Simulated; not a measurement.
# Cs2Mn2P2F2, PBE: a self-consistent calculation at fixed positions

Program: an electronic-structure code (development build), plane waves with its own PAW datasets. The cell is a known structure type with other elements put in, then strained and with its atoms displaced. It was generated, and needn't be a real material.

## Input

Lengths are in Å, energies in eV and positions fractional. Keys for the starting density, mixing and convergence are left out.

```yaml
crystal:
  lattice:
    - [4.53558, 0.023119, 0.016255]
    - [0.023119, 4.457098, -0.050485]
    - [0.036965, -0.114806, 10.151916]
  atoms:
    - { symbol: Cs, position: [0.260754, 0.197052, 0.344993] }
    - { symbol: Cs, position: [0.772487, 0.777274, 0.679095] }
    - { symbol: Mn, position: [0.221593, 0.724578, 0.978972], spin: 4.5, spin_axis: [0.44918, -0.00781, 0.89341] }
    - { symbol: Mn, position: [0.775978, 0.22969, 0.017413], spin: 4.5, spin_axis: [0.44523, 0.01243, -0.89533] }
    - { symbol: P, position: [0.739258, 0.795023, 0.177559] }
    - { symbol: P, position: [0.30287, 0.174461, 0.85679] }
    - { symbol: F, position: [0.238813, 0.786863, 0.490105] }
    - { symbol: F, position: [0.735362, 0.285638, 0.507571] }
kpoints:
  mp_grid: { grid: [4, 4, 2], shift: [0.5, 0.5, 0.5] }
magnetization:
  noncollinear: true
  spin_orbit: false
scf:
  occupations: { method: fermi_dirac, width: 0.1365 }
hamiltonian:
  pseudopotentials: { kind: paw }
  xc: pbe
basis:
  ecutwfc: 420
```

## Result

- Free energy: -22267.3193 eV per cell, -2783.4149 eV per atom (its zero depends on the PAW datasets)
- Energy extrapolated to zero smearing: -22267.1902 eV per cell
- Valence electrons: 72
- k-points at the start of the run: 16
- Spin: spinor wavefunctions
- Total spin moment of the cell: about (5.0, 0.0, 0.1) μB

Electrons near each atom are the smooth valence density's integral over a sphere (radii in Å: Cs 1.40, Mn 1.40, P 1.39, F 0.96). The spheres may overlap, only waves up to 11 Å⁻¹ are summed, and the values aren't ionic charges. The spin moments are the program's own, under a smooth weight round each atom that overlaps its neighbours', so an atom can show some of a neighbour's spin and they needn't add up to the total.

| Atom | Electrons | Spin moment (x, y, z), μB |
|---|---|---|
| Cs 1 | 6.73 | -0.02, 0.00, 0.00 |
| Cs 2 | 6.70 | 0.00, 0.00, 0.00 |
| Mn 3 | 13.87 | 2.63, -0.02, 2.65 |
| Mn 4 | 13.82 | 2.60, 0.04, -2.65 |
| P 5 | 4.06 | -0.33, 0.00, 0.04 |
| P 6 | 4.28 | -0.15, 0.00, 0.02 |
| F 7 | 6.65 | -0.04, 0.00, 0.01 |
| F 8 | 6.63 | -0.04, 0.00, 0.00 |

Long-wave Fourier components of the smooth valence density, as its integral over the cell times exp(-iG·r), in electrons:

| h k l | d, Å | Re | Im |
|---|---|---|---|
| 0 0 1 | 10.150 | 11.4 | 0.28 |
| 0 0 2 | 5.075 | 29.3 | 2.34 |
| 1 0 0 | 4.535 | 3.20 | 0.09 |
| 0 1 0 | 4.456 | 4.64 | 0.27 |
| 1 0 1 | 4.152 | 1.83 | 0.59 |
| 1 0 -1 | 4.129 | 4.94 | -0.07 |
| 0 1 -1 | 4.115 | 5.52 | 0.86 |
| 0 1 1 | 4.046 | -6.16 | -0.72 |
| 1 0 2 | 3.394 | 20.2 | -2.65 |
| 0 1 -2 | 3.387 | -4.97 | -2.66 |
| 0 0 3 | 3.383 | 12.0 | 0.19 |
| 1 0 -2 | 3.369 | -13.0 | -0.60 |
| 0 1 2 | 3.311 | 1.35 | -1.33 |
| 1 1 0 | 3.195 | 21.6 | 1.79 |

This state isn't known to be the ground state.
